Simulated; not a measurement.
# In3Gd3Au3, r2SCAN: a self-consistent calculation at fixed positions

Program: an electronic-structure code (development build), plane waves with its own PAW datasets. The cell is a known structure type with other elements put in, then strained and with its atoms displaced. It was generated, and needn't be a real material.

## Input

Lengths are in Å, energies in eV and positions fractional. Keys for the starting density, mixing and convergence are left out.

```yaml
crystal:
  lattice:
    - [3.982011, 6.908441, 0.013314]
    - [-3.937534, 6.882761, 0.024596]
    - [-0.005796, 0.011244, 4.073743]
  atoms:
    - { symbol: In, position: [0.249, 0.743359, 0.982366] }
    - { symbol: In, position: [0.744017, 0.003604, 0.04616] }
    - { symbol: In, position: [0.006892, 0.240991, 0.011838] }
    - { symbol: Gd, position: [0.587655, 0.405032, 0.439286] }
    - { symbol: Gd, position: [0.454027, 0.962556, 0.511843] }
    - { symbol: Gd, position: [0.025603, 0.566447, 0.513084] }
    - { symbol: Au, position: [0.999595, 0.98887, 0.463532] }
    - { symbol: Au, position: [0.343017, 0.332947, 0.026958] }
    - { symbol: Au, position: [0.653732, 0.669573, 0.002442] }
kpoints:
  mp_grid: { grid: [3, 3, 5], shift: [0.5, 0.5, 0.0] }
magnetization:
  spin_polarized: false
scf:
  occupations: { method: fermi_dirac, width: 0.0189 }
  lower_state_search: standard
hamiltonian:
  pseudopotentials: { kind: paw }
  xc: r2scan
basis:
  ecutwfc: 500
```

## Result

- Free energy: -84347.4789 eV per cell, -9371.9421 eV per atom (its zero depends on the PAW datasets)
- Energy extrapolated to zero smearing: -84347.4715 eV per cell
- Valence electrons: 150
- k-points at the start of the run: 23
- Spin: not polarised

Electrons near each atom are the smooth valence density's integral over a sphere (radii in Å: In 1.40, Gd 1.40, Au 1.40). The spheres may overlap, only waves up to 11 Å⁻¹ are summed, and the values aren't ionic charges.

| Atom | Electrons |
|---|---|
| In 1 | 11.51 |
| In 2 | 11.56 |
| In 3 | 11.46 |
| Gd 4 | 15.85 |
| Gd 5 | 15.84 |
| Gd 6 | 15.80 |
| Au 7 | 17.98 |
| Au 8 | 17.94 |
| Au 9 | 17.94 |

Long-wave Fourier components of the smooth valence density, as its integral over the cell times exp(-iG·r), in electrons:

| h k l | d, Å | Re | Im |
|---|---|---|---|
| 1 1 0 | 6.895 | 2.12 | 3.23 |
| 1 0 0 | 6.887 | -4.00 | 0.58 |
| 0 1 0 | 6.848 | -0.23 | 2.30 |
| 0 0 1 | 4.074 | 4.62 | -11.2 |
| 2 1 0 | 3.987 | 21.7 | 6.50 |
| 1 2 0 | 3.965 | 20.1 | -7.47 |
| 1 -1 0 | 3.960 | 13.9 | 2.86 |
| 1 1 1 | 3.516 | -3.13 | -9.06 |
| 0 1 1 | 3.509 | -15.5 | -2.89 |
| 1 0 1 | 3.507 | -6.02 | 0.49 |
| 1 0 -1 | 3.506 | -14.8 | -2.93 |
| 1 1 -1 | 3.499 | -11.0 | 4.81 |
| 0 1 -1 | 3.493 | -2.83 | -1.50 |
| 2 2 0 | 3.448 | 10.9 | 2.67 |

This state isn't known to be the ground state.
